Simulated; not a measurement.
# SeH4Ba2Al2Ge2, a composed functional: a self-consistent calculation at fixed positions

Program: an electronic-structure code (development build), plane waves with its own PAW datasets. The cell is a stack of two films. It was generated, and needn't be a real material.

## Input

Lengths are in Å, energies in eV and positions fractional. Keys for the starting density, mixing and convergence are left out.

```yaml
crystal:
  lattice:
    - [4.210117, -0.024193, -0.032098]
    - [2.084106, 3.572062, -0.016151]
    - [-0.110614, -0.000407, 14.476931]
  atoms:
    - { symbol: Se, position: [0.214257, 0.079181, 0.112959] }
    - { symbol: H, position: [0.51969, 0.42316, 0.172931] }
    - { symbol: H, position: [0.874196, 0.733692, 0.059485] }
    - { symbol: Ba, position: [0.792833, 0.055842, 0.532384] }
    - { symbol: Ba, position: [0.798795, 0.049787, 0.893606] }
    - { symbol: Al, position: [0.470057, 0.730166, 0.374111] }
    - { symbol: Al, position: [0.429048, 0.750475, 0.724637] }
    - { symbol: Ge, position: [0.104398, 0.385321, 0.343545] }
    - { symbol: Ge, position: [0.143877, 0.373254, 0.698232] }
    - { symbol: H, position: [0.477081, 0.729101, 0.483573] }
    - { symbol: H, position: [0.472953, 0.702923, 0.842375] }
kpoints:
  mp_grid: { grid: [5, 5, 2], shift: [0.5, 0.5, 0.0] }
magnetization:
  spin_polarized: false
scf:
  occupations: { method: fermi_dirac }
  lower_state_search: "off"
hamiltonian:
  pseudopotentials: { kind: paw }
  xc: { exchange: { b88: 0.68, slater: 0.32 }, correlation: pbe }
basis:
  ecutwfc: 420
```

## Result

- Free energy: -26865.0475 eV per cell, -2442.2770 eV per atom (its zero depends on the PAW datasets)
- Energy extrapolated to zero smearing: -26864.9745 eV per cell
- Valence electrons: 74
- k-points at the start of the run: 26
- Spin: not polarised

Electrons near each atom are the smooth valence density's integral over a sphere (radii in Å: Se 1.40, H 0.66, Ba 1.40, Al 1.40, Ge 1.40). The spheres may overlap, only waves up to 11 Å⁻¹ are summed, and the values aren't ionic charges.

| Atom | Electrons |
|---|---|
| Se 1 | 14.57 |
| H 2 | 0.41 |
| H 3 | 0.46 |
| Ba 4 | 7.42 |
| Ba 5 | 7.39 |
| Al 6 | 2.43 |
| Al 7 | 2.38 |
| Ge 8 | 13.02 |
| Ge 9 | 13.22 |
| H 10 | 0.72 |
| H 11 | 0.69 |

Long-wave Fourier components of the smooth valence density, as its integral over the cell times exp(-iG·r), in electrons:

| h k l | d, Å | Re | Im |
|---|---|---|---|
| 0 0 1 | 14.476 | -3.45 | -0.66 |
| 0 0 2 | 7.238 | -5.41 | -4.80 |
| 0 0 3 | 4.825 | 6.29 | -14.7 |
| 1 0 0 | 3.648 | 16.9 | -18.1 |
| 0 0 4 | 3.619 | -17.3 | -2.09 |
| 1 1 0 | 3.612 | -17.9 | -6.19 |
| 0 1 0 | 3.584 | 2.57 | -19.5 |
| 1 0 -1 | 3.549 | 4.24 | -0.94 |
| 1 0 1 | 3.527 | -11.4 | -4.42 |
| 1 1 -1 | 3.515 | 16.7 | -10.8 |
| 1 1 1 | 3.493 | -5.07 | -4.75 |
| 0 1 -1 | 3.479 | 15.5 | 5.26 |
| 0 1 1 | 3.479 | 11.7 | -1.50 |
| 1 0 -2 | 3.275 | 6.06 | 11.3 |

This state isn't known to be the ground state.
